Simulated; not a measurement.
# N4P2Li2, RPBE: a self-consistent calculation at fixed positions

Program: an electronic-structure code (development build), plane waves with its own PAW datasets. The cell is strained, with displaced atoms. It was generated, and needn't be a real material.

## Input

Lengths are in Å, energies in eV and positions fractional. Keys for the starting density, mixing and convergence are left out.

```yaml
crystal:
  lattice:
    - [0.009622, 4.479048, -0.004374]
    - [4.443547, 0.009622, 0.002452]
    - [2.224677, 2.247738, -3.512363]
  atoms:
    - { symbol: "N", position: [0.385028, 0.273813, 0.76585] }
    - { symbol: "N", position: [0.708587, 0.122717, 0.260924] }
    - { symbol: "N", position: [0.864402, 0.947739, 0.741967] }
    - { symbol: "N", position: [0.067029, 0.616438, 0.243096] }
    - { symbol: P, position: [0.018782, 0.002435, 0.986487] }
    - { symbol: P, position: [0.78165, 0.249835, 0.490242] }
    - { symbol: Li, position: [0.525257, 0.542736, 0.962048] }
    - { symbol: Li, position: [0.237463, 0.756184, 0.514773] }
kpoints:
  mp_grid: { grid: [5, 5, 5], shift: [0.5, 0.0, 0.5] }
magnetization:
  spin_polarized: false
scf:
  occupations: { method: fermi_dirac, width: 0.0751 }
  lower_state_search: "off"
hamiltonian:
  pseudopotentials: { kind: paw }
  xc: rpbe
basis:
  ecutwfc: 420
```

## Result

- Free energy: -3475.4258 eV per cell, -434.4282 eV per atom (its zero depends on the PAW datasets)
- Energy extrapolated to zero smearing: -3475.4258 eV per cell
- Valence electrons: 36
- k-points at the start of the run: 63
- Spin: not polarised

Electrons near each atom are the smooth valence density's integral over a sphere (radii in Å: N 1.02, P 1.39, Li 1.40). The spheres may overlap, only waves up to 11 Å⁻¹ are summed, and the values aren't ionic charges.

| Atom | Electrons |
|---|---|
| N 1 | 5.45 |
| N 2 | 5.40 |
| N 3 | 5.53 |
| N 4 | 5.46 |
| P 5 | 7.67 |
| P 6 | 8.64 |
| Li 7 | 3.77 |
| Li 8 | 3.46 |

Long-wave Fourier components of the smooth valence density, as the integral over the cell of the density times exp(-iG·r), in electrons:

| h k l | d, Å | Re | Im |
|---|---|---|---|
| 1 0 1 | 3.780 | 1.58 | -4.26 |
| 1 0 0 | 3.773 | 3.12 | 2.86 |
| 0 1 0 | 3.757 | 3.50 | -2.53 |
| 0 1 1 | 3.753 | 1.72 | 3.63 |
| 0 0 1 | 3.511 | 0.03 | 0.71 |
| 1 1 1 | 3.161 | -0.43 | -0.97 |
| 1 -1 0 | 3.148 | -0.62 | 0.42 |
| 1 1 2 | 2.350 | 4.78 | -10.2 |
| 1 1 0 | 2.349 | 4.44 | 9.04 |
| 1 -1 1 | 2.346 | 5.81 | 9.69 |
| 1 -1 -1 | 2.341 | 3.97 | -10.2 |
| 2 0 1 | 2.240 | -3.62 | 0.21 |
| 0 2 1 | 2.222 | -3.39 | -1.35 |
| 1 0 2 | 2.076 | -2.46 | -3.88 |

This state isn't known to be the ground state.
